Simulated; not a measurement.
# Sr2MnO4, PBE: a self-consistent calculation at fixed positions

Program: an electronic-structure code (development build), plane waves with its own PAW datasets. The cell matches entry 1008125 of the Crystallography Open Database, at 1.014 times its volume per atom.

## Input

Lengths are in Å, energies in eV and positions fractional. Keys for the starting density, mixing and convergence are left out.

```yaml
crystal:
  lattice:
    - [0.0, 3.805158, 0.0]
    - [3.805158, 0.0, 0.0]
    - [1.902579, 1.902579, -6.277959]
  atoms:
    - { symbol: Sr, position: [0.356, 0.356, 0.288] }
    - { symbol: Sr, position: [0.644, 0.644, 0.712] }
    - { symbol: Mn, position: [0.0, 0.0, 0.0] }
    - { symbol: O, position: [0.5, 0.0, 0.0] }
    - { symbol: O, position: [0.0, 0.5, 0.0] }
    - { symbol: O, position: [0.157, 0.157, 0.686] }
    - { symbol: O, position: [0.843, 0.843, 0.314] }
kpoints:
  mp_grid: { grid: [5, 5, 3], shift: [0.0, 0.0, 0.0] }
magnetization:
  spin_polarized: false
scf:
  occupations: { method: fermi_dirac }
  lower_state_search: "off"
hamiltonian:
  pseudopotentials: { kind: paw }
  xc: pbe
basis:
  ecutwfc: 420
```

## Result

- Free energy: -13263.2606 eV per cell, -1894.7515 eV per atom (its zero depends on the PAW datasets)
- Energy extrapolated to zero smearing: -13263.1591 eV per cell
- Valence electrons: 59
- k-points at the start of the run: 24
- Spin: not polarised

Electrons near each atom are the smooth valence density's integral over a sphere (radii in Å: Sr 1.40, Mn 1.40, O 0.95). The spheres may overlap, only waves up to 11 Å⁻¹ are summed, and the values aren't ionic charges.

| Atom | Electrons |
|---|---|
| Sr 1 | 8.13 |
| Sr 2 | 8.13 |
| Mn 3 | 15.74 |
| O 4 | 5.71 |
| O 5 | 5.71 |
| O 6 | 5.63 |
| O 7 | 5.63 |

Long-wave Fourier components of the smooth valence density, as its integral over the cell times exp(-iG·r), in electrons:

| h k l | d, Å | Re | Im |
|---|---|---|---|
| 0 0 1 | 6.278 | 16.5 | 0.00 |
| 0 1 0 | 3.642 | 9.81 | 0.00 |
| 0 1 1 | 3.642 | 9.81 | 0.00 |
| 1 0 0 | 3.642 | 9.81 | 0.00 |
| 1 0 1 | 3.642 | 9.81 | 0.00 |
| 0 0 2 | 3.139 | 4.41 | 0.00 |
| 0 1 2 | 2.816 | 9.09 | 0.00 |
| 0 1 -1 | 2.816 | 9.09 | 0.00 |
| 1 0 2 | 2.816 | 9.09 | 0.00 |
| 1 0 -1 | 2.816 | 9.09 | 0.00 |
| 1 1 1 | 2.691 | 17.8 | 0.00 |
| 1 -1 0 | 2.691 | 17.8 | 0.00 |
| 1 1 0 | 2.473 | -3.54 | 0.00 |
| 1 1 2 | 2.473 | -3.54 | 0.00 |

This state isn't known to be the ground state.
